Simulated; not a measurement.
# Ga2CaAl2, a composed functional: a self-consistent calculation at fixed positions

Program: an electronic-structure code (development build), plane waves with its own PAW datasets. The cell matches entry 8104451 of the Crystallography Open Database, at 0.992 times its volume per atom.

## Input

Lengths are in Å, energies in eV and positions fractional. Keys for the starting density, mixing and convergence are left out.

```yaml
crystal:
  lattice:
    - [0.0, 4.267147, 0.0]
    - [4.267147, 0.0, 0.0]
    - [2.133574, 2.133574, -5.493528]
  atoms:
    - { symbol: Ga, position: [0.38767, 0.38767, 0.22466] }
    - { symbol: Ga, position: [0.61233, 0.61233, 0.77534] }
    - { symbol: Ca, position: [0.0, 0.0, 0.0] }
    - { symbol: Al, position: [0.75, 0.25, 0.5] }
    - { symbol: Al, position: [0.25, 0.75, 0.5] }
kpoints:
  mp_grid: { grid: [5, 5, 4], shift: [0.0, 0.0, 0.0] }
magnetization:
  spin_polarized: false
scf:
  occupations: { method: fermi_dirac, width: 0.0115 }
  lower_state_search: "off"
hamiltonian:
  pseudopotentials: { kind: paw }
  xc: { exchange: r2scan, correlation: pbesol }
basis:
  ecutwfc: 500
```

## Result

- Free energy: -10502.8435 eV per cell, -2100.5687 eV per atom (its zero depends on the PAW datasets)
- Energy extrapolated to zero smearing: -10502.8430 eV per cell
- Valence electrons: 42
- k-points at the start of the run: 33
- Spin: not polarised

Electrons near each atom are the smooth valence density's integral over a sphere (radii in Å: Ga 1.40, Ca 1.40, Al 1.40). The spheres may overlap, only waves up to 11 Å⁻¹ are summed, and the values aren't ionic charges.

| Atom | Electrons |
|---|---|
| Ga 1 | 12.33 |
| Ga 2 | 12.33 |
| Ca 3 | 8.37 |
| Al 4 | 2.09 |
| Al 5 | 2.09 |

Long-wave Fourier components of the smooth valence density, as its integral over the cell times exp(-iG·r), in electrons:

| h k l | d, Å | Re | Im |
|---|---|---|---|
| 0 0 1 | 5.494 | 7.93 | 0.00 |
| 0 1 0 | 3.978 | -9.13 | 0.00 |
| 1 0 0 | 3.978 | -9.13 | 0.00 |
| 0 1 1 | 3.978 | -9.14 | 0.00 |
| 1 0 1 | 3.978 | -9.14 | 0.00 |
| 1 1 1 | 3.017 | 22.8 | 0.00 |
| 1 -1 0 | 3.017 | 22.8 | 0.00 |
| 0 1 2 | 2.779 | 14.4 | 0.00 |
| 0 1 -1 | 2.779 | 14.4 | 0.00 |
| 1 0 2 | 2.779 | 14.4 | 0.00 |
| 1 0 -1 | 2.779 | 14.4 | 0.00 |
| 0 0 2 | 2.747 | -10.9 | 0.00 |
| 1 1 0 | 2.645 | 8.10 | 0.00 |
| 1 -1 1 | 2.645 | 8.11 | 0.00 |

This state isn't known to be the ground state.
